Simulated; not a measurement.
# Lu3Ag3Sn3, r2SCAN: a self-consistent calculation at fixed positions

Program: an electronic-structure code (development build), plane waves with its own PAW datasets. The cell is a known structure type with other elements put in, at an estimated volume. It was generated, and needn't be a real material.

## Input

Lengths are in Å, energies in eV and positions fractional. Keys for the starting density, mixing and convergence are left out.

```yaml
crystal:
  lattice:
    - [7.403679, 0.0, 0.0]
    - [-3.701839, 6.411775, 0.0]
    - [0.0, 0.0, 4.373961]
  atoms:
    - { symbol: Lu, position: [0.5828, 0.0, 0.0] }
    - { symbol: Lu, position: [0.4172, 0.4172, 0.0] }
    - { symbol: Lu, position: [0.0, 0.5828, 0.0] }
    - { symbol: Ag, position: [0.3333, 0.6667, 0.5] }
    - { symbol: Ag, position: [0.6667, 0.3333, 0.5] }
    - { symbol: Ag, position: [0.0, 0.0, 0.0] }
    - { symbol: Sn, position: [0.2459, 0.0, 0.5] }
    - { symbol: Sn, position: [0.7541, 0.7541, 0.5] }
    - { symbol: Sn, position: [0.0, 0.2459, 0.5] }
kpoints:
  mp_grid: { grid: [3, 3, 4], shift: [0.0, 0.0, 0.5] }
magnetization:
  spin_polarized: false
scf:
  occupations: { method: fermi_dirac }
  lower_state_search: "off"
hamiltonian:
  pseudopotentials: { kind: paw }
  xc: r2scan
basis:
  ecutwfc: 500
```

## Result

- Free energy: -85162.4430 eV per cell, -9462.4937 eV per atom (its zero depends on the PAW datasets)
- Energy extrapolated to zero smearing: -85162.3876 eV per cell
- Valence electrons: 174
- k-points at the start of the run: 8
- Spin: not polarised

Electrons near each atom are the smooth valence density's integral over a sphere (radii in Å: Lu 1.40, Ag 1.40, Sn 1.40). The spheres may overlap, only waves up to 11 Å⁻¹ are summed, and the values aren't ionic charges.

| Atom | Electrons |
|---|---|
| Lu 1 | 22.70 |
| Lu 2 | 22.70 |
| Lu 3 | 22.70 |
| Ag 4 | 18.23 |
| Ag 5 | 18.23 |
| Ag 6 | 18.27 |
| Sn 7 | 12.33 |
| Sn 8 | 12.33 |
| Sn 9 | 12.33 |

Long-wave Fourier components of the smooth valence density, as the integral over the cell of the density times exp(-iG·r), in electrons:

| h k l | d, Å | Re | Im |
|---|---|---|---|
| 0 1 0 | 6.412 | -3.83 | 0.00 |
| 1 0 0 | 6.412 | -3.83 | 0.00 |
| 1 -1 0 | 6.412 | -3.85 | 0.00 |
| 0 0 1 | 4.374 | 13.9 | 0.00 |
| 1 1 0 | 3.702 | 10.8 | 16.6 |
| 1 -2 0 | 3.702 | 10.8 | 16.6 |
| 2 -1 0 | 3.702 | 10.8 | -16.6 |
| 0 1 1 | 3.613 | 4.62 | 0.00 |
| 0 1 -1 | 3.613 | 4.62 | 0.00 |
| 1 0 1 | 3.613 | 4.62 | 0.00 |
| 1 0 -1 | 3.613 | 4.62 | 0.00 |
| 1 -1 1 | 3.613 | 4.64 | 0.00 |
| 1 -1 -1 | 3.613 | 4.64 | 0.00 |
| 0 2 0 | 3.206 | 26.9 | 0.00 |

This state isn't known to be the ground state.
